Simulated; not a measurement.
# Se2CrKB, B3LYP: a self-consistent calculation at fixed positions

Program: an electronic-structure code (development build), plane waves with its own PAW datasets. The cell is a crystal's, with a point defect. It was generated, and needn't be a real material.

## Input

Lengths are in Å, energies in eV and positions fractional. Keys for the starting density, mixing and convergence are left out.

```yaml
crystal:
  lattice:
    - [0.000261, 3.941034, 0.051527]
    - [3.323491, -1.970291, -0.047256]
    - [-1.057895, 1.870236, -7.526844]
  atoms:
    - { symbol: Se, position: [0.808138, 0.744165, 0.185276] }
    - { symbol: Se, position: [0.202205, 0.252211, 0.833036] }
    - { symbol: Cr, position: [0.495526, 0.961276, 0.999323], spin: 3.0 }
    - { symbol: K, position: [0.963674, 0.490897, 0.509167] }
    - { symbol: B, position: [0.916411, 0.586965, 0.928532] }
kpoints:
  mp_grid: { grid: [5, 6, 3], shift: [0, 0, 0] }
magnetization:
  spin_polarized: true
scf:
  occupations: { method: fermi_dirac, width: 0.0367 }
hamiltonian:
  pseudopotentials: { kind: paw }
  xc: b3lyp
basis:
  ecutwfc: 420
```

## Result

- Free energy: -16041.4714 eV per cell, -3208.2943 eV per atom (its zero depends on the PAW datasets)
- Energy extrapolated to zero smearing: -16041.4710 eV per cell
- Valence electrons: 58
- k-points at the start of the run: 46
- Spin: collinear
- Total spin moment of the cell: about 3.7 μB

Electrons near each atom are the smooth valence density's integral over a sphere (radii in Å: Se 1.40, Cr 1.40, K 1.40, B 1.15). The spheres may overlap, only waves up to 11 Å⁻¹ are summed, and the values aren't ionic charges. The spin moments are the program's own, from other spheres that don't overlap.

| Atom | Electrons | Spin moment, μB |
|---|---|---|
| Se 1 | 15.34 | 0.01 |
| Se 2 | 15.33 | 0.02 |
| Cr 3 | 13.61 | 3.01 |
| K 4 | 7.85 | 0.02 |
| B 5 | 3.03 | -0.12 |

Long-wave Fourier components of the smooth valence density, as its integral over the cell times exp(-iG·r), in electrons:

| h k l | d, Å | Re | Im |
|---|---|---|---|
| 0 0 1 | 7.557 | 20.9 | 0.84 |
| 0 0 2 | 3.779 | 2.77 | 2.51 |
| 1 0 0 | 3.361 | 4.35 | 1.51 |
| 1 -1 1 | 3.337 | -2.06 | 0.88 |
| 0 1 0 | 3.294 | 2.30 | 2.89 |
| 1 -1 0 | 3.273 | 5.71 | -1.16 |
| 1 0 1 | 3.234 | 8.21 | -2.00 |
| 0 1 -1 | 3.178 | -6.41 | 2.81 |
| 1 0 -1 | 2.930 | -27.8 | -1.88 |
| 0 1 1 | 2.883 | 31.3 | 1.57 |
| 1 -1 2 | 2.872 | -31.0 | 3.15 |
| 1 -1 -1 | 2.753 | 9.84 | 2.56 |
| 1 0 2 | 2.695 | 7.08 | -0.42 |
| 0 1 -2 | 2.664 | -11.6 | 0.39 |

This state isn't known to be the ground state.
